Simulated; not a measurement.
# Ge2Y2Au2, LDA: a self-consistent calculation at fixed positions

Program: an electronic-structure code (development build), plane waves with its own PAW datasets. The cell is a known structure type with other elements put in, at an estimated volume. It was generated, and needn't be a real material.

## Input

Lengths are in Å, energies in eV and positions fractional. Keys for the starting density, mixing and convergence are left out.

```yaml
crystal:
  lattice:
    - [4.363758, 0.0, 0.0]
    - [-2.181879, 3.779129, 0.0]
    - [0.0, 0.0, 7.679319]
  atoms:
    - { symbol: Ge, position: [0.3333, 0.6667, 0.775] }
    - { symbol: Ge, position: [0.6666, 0.3333, 0.275] }
    - { symbol: "Y", position: [0.0, 0.0, 0.0] }
    - { symbol: "Y", position: [0.0, 0.0, 0.5] }
    - { symbol: Au, position: [0.3333, 0.6667, 0.234] }
    - { symbol: Au, position: [0.6666, 0.3333, 0.734] }
kpoints:
  mp_grid: { grid: [5, 5, 3], shift: [0.0, 0.0, 0.5] }
magnetization:
  spin_polarized: false
scf:
  occupations: { method: cold, width: 0.0916 }
  lower_state_search: "off"
hamiltonian:
  pseudopotentials: { kind: paw }
  xc: lda
basis:
  ecutwfc: 420
```

## Result

- Free energy: -41657.8013 eV per cell, -6942.9669 eV per atom (its zero depends on the PAW datasets)
- Energy extrapolated to zero smearing: -41657.7999 eV per cell
- Valence electrons: 88
- k-points at the start of the run: 24
- Spin: not polarised

Electrons near each atom are the smooth valence density's integral over a sphere (radii in Å: Ge 1.40, Y 1.40, Au 1.40). The spheres may overlap, only waves up to 11 Å⁻¹ are summed, and the values aren't ionic charges.

| Atom | Electrons |
|---|---|
| Ge 1 | 13.20 |
| Ge 2 | 13.20 |
| Y 3 | 8.84 |
| Y 4 | 8.84 |
| Au 5 | 18.08 |
| Au 6 | 18.08 |

Long-wave Fourier components of the smooth valence density, as its integral over the cell times exp(-iG·r), in electrons:

| h k l | d, Å | Re | Im |
|---|---|---|---|
| 0 0 2 | 3.840 | -34.9 | 1.22 |
| 0 1 0 | 3.779 | -11.7 | 0.00 |
| 1 0 0 | 3.779 | -11.7 | -0.01 |
| 1 -1 0 | 3.779 | -11.7 | -0.01 |
| 0 1 1 | 3.391 | 4.52 | 5.12 |
| 0 1 -1 | 3.391 | -4.52 | 5.12 |
| 1 0 1 | 3.391 | -4.52 | -5.12 |
| 1 0 -1 | 3.391 | 4.52 | -5.11 |
| 1 -1 1 | 3.391 | 4.52 | 5.12 |
| 1 -1 -1 | 3.391 | -4.52 | 5.11 |
| 0 1 2 | 2.693 | 28.0 | -0.74 |
| 0 1 -2 | 2.693 | 28.0 | 0.74 |
| 1 0 2 | 2.693 | 28.0 | -0.73 |
| 1 0 -2 | 2.693 | 28.0 | 0.75 |

This state isn't known to be the ground state.
